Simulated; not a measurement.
# LaHg3, r2SCAN: a self-consistent calculation at fixed positions

Program: an electronic-structure code (development build), plane waves with its own PAW datasets. The cell is a known structure type with other elements put in, then strained and with its atoms displaced. It was generated, and needn't be a real material.

## Input

Lengths are in Å, energies in eV and positions fractional. Keys for the starting density, mixing and convergence are left out.

```yaml
crystal:
  lattice:
    - [4.688479, -0.032783, 0.0117]
    - [-0.032783, 4.670883, 0.085777]
    - [0.0117, 0.085777, 4.609258]
  atoms:
    - { symbol: La, position: [0.903859, 0.937136, 0.013565] }
    - { symbol: Hg, position: [0.965338, 0.53176, 0.568189] }
    - { symbol: Hg, position: [0.432171, 0.039854, 0.449544] }
    - { symbol: Hg, position: [0.484113, 0.509726, 0.959951] }
kpoints:
  mp_grid: { grid: [4, 4, 4], shift: [0.0, 0.0, 0.0] }
magnetization:
  spin_polarized: false
scf:
  occupations: { method: fermi_dirac }
  lower_state_search: "off"
hamiltonian:
  pseudopotentials: { kind: paw }
  xc: r2scan
basis:
  ecutwfc: 500
```

## Result

- Free energy: -47748.9316 eV per cell, -11937.2329 eV per atom (its zero depends on the PAW datasets)
- Energy extrapolated to zero smearing: -47748.8726 eV per cell
- Valence electrons: 71
- k-points at the start of the run: 36
- Spin: not polarised

Electrons near each atom are the smooth valence density's integral over a sphere (radii in Å: La 1.40, Hg 1.40). The spheres may overlap, only waves up to 11 Å⁻¹ are summed, and the values aren't ionic charges.

| Atom | Electrons |
|---|---|
| La 1 | 8.29 |
| Hg 2 | 18.71 |
| Hg 3 | 18.65 |
| Hg 4 | 18.72 |

Long-wave Fourier components of the smooth valence density, as its integral over the cell times exp(-iG·r), in electrons:

| h k l | d, Å | Re | Im |
|---|---|---|---|
| 1 0 0 | 4.688 | -9.48 | -0.88 |
| 0 1 0 | 4.668 | -10.1 | 2.92 |
| 0 0 1 | 4.607 | -7.63 | 5.10 |
| 0 1 1 | 3.341 | -11.5 | -10.1 |
| 1 -1 0 | 3.332 | -5.06 | -10.9 |
| 1 0 1 | 3.295 | -12.0 | 9.63 |
| 1 1 0 | 3.285 | -10.8 | 1.77 |
| 1 0 -1 | 3.277 | -7.11 | -1.72 |
| 0 1 -1 | 3.220 | -6.94 | 16.3 |
| 1 -1 -1 | 2.729 | 32.9 | 12.6 |
| 1 1 1 | 2.713 | 33.4 | 6.61 |
| 1 -1 1 | 2.671 | 30.8 | 14.2 |
| 1 1 -1 | 2.638 | 33.2 | 3.52 |
| 2 0 0 | 2.344 | 25.5 | 15.5 |

This state isn't known to be the ground state.
